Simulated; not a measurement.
# GdSb, PBEsol +U with spin-orbit coupling: a self-consistent calculation at fixed positions

Program: an electronic-structure code (development build), plane waves with its own PAW datasets. The cell is a known structure type with other elements put in, at an estimated volume. It was generated, and needn't be a real material.

## Input

Lengths are in Å, energies in eV and positions fractional. Keys for the starting density, mixing and convergence are left out.

```yaml
crystal:
  lattice:
    - [0.0, 3.13544815, 3.13544815]
    - [3.13544815, 0.0, 3.13544815]
    - [3.13544815, 3.13544815, 0.0]
  atoms:
    - { symbol: Gd, position: [0.0, 0.0, 0.0] }
    - { symbol: Sb, position: [0.5, 0.5, 0.5] }
kpoints:
  mp_grid: { grid: [5, 5, 5], shift: [0.0, 0.0, 0.0] }
magnetization:
  noncollinear: true
  spin_orbit: true
scf:
  occupations: { method: fermi_dirac }
hamiltonian:
  pseudopotentials: { kind: paw_fr }
  xc: pbesol
  hubbard:
    projectors: all-electron-ortho-atomic
    sites: [{ species: Gd, l: f, u_eff: 2.23 }]
basis:
  ecutwfc: 420
```

## Result

- Free energy: -15643.8456 eV per cell, -7821.9228 eV per atom (its zero depends on the PAW datasets)
- Energy extrapolated to zero smearing: -15643.7831 eV per cell
- Valence electrons: 33
- k-points at the start of the run: 63 (the crystal's symmetry wasn't imposed)
- Spin: spinor wavefunctions, with every site's spin moment under 0.01 μB

Electrons near each atom are the smooth valence density's integral over a sphere (radii in Å: Gd 1.40, Sb 1.40). The spheres may overlap, only waves up to 11 Å⁻¹ are summed, and the values aren't ionic charges.

| Atom | Electrons |
|---|---|
| Gd 1 | 15.78 |
| Sb 2 | 13.26 |

Eigenvalues of the Hubbard occupation matrices (spin and orbital together):

- Gd 1 4f: 0.01 0.01 0.01 0.01 0.01 0.01 0.73 0.73 0.99 0.99 0.99 0.99 0.99 0.99

Long-wave Fourier components of the smooth valence density, as its integral over the cell times exp(-iG·r), in electrons:

| h k l | d, Å | Re | Im |
|---|---|---|---|
| 0 0 1 | 3.620 | 1.77 | 0.00 |
| 0 1 0 | 3.620 | 1.78 | 0.00 |
| 1 0 0 | 3.620 | 1.77 | 0.00 |
| 1 1 1 | 3.620 | 1.77 | 0.00 |
| 0 1 1 | 3.135 | 20.1 | 0.00 |
| 1 0 1 | 3.135 | 20.1 | 0.00 |
| 1 1 0 | 3.135 | 20.1 | 0.00 |
| 0 1 -1 | 2.217 | 14.2 | 0.00 |
| 1 0 -1 | 2.217 | 14.2 | 0.00 |
| 1 1 2 | 2.217 | 14.2 | 0.00 |
| 1 -1 0 | 2.217 | 14.2 | 0.00 |
| 1 2 1 | 2.217 | 14.2 | 0.00 |
| 2 1 1 | 2.217 | 14.2 | 0.00 |
| 0 1 2 | 1.891 | 0.68 | 0.00 |

A later search on this cell and these settings reached a state 3378 meV per atom lower, so the state above isn't the ground state.
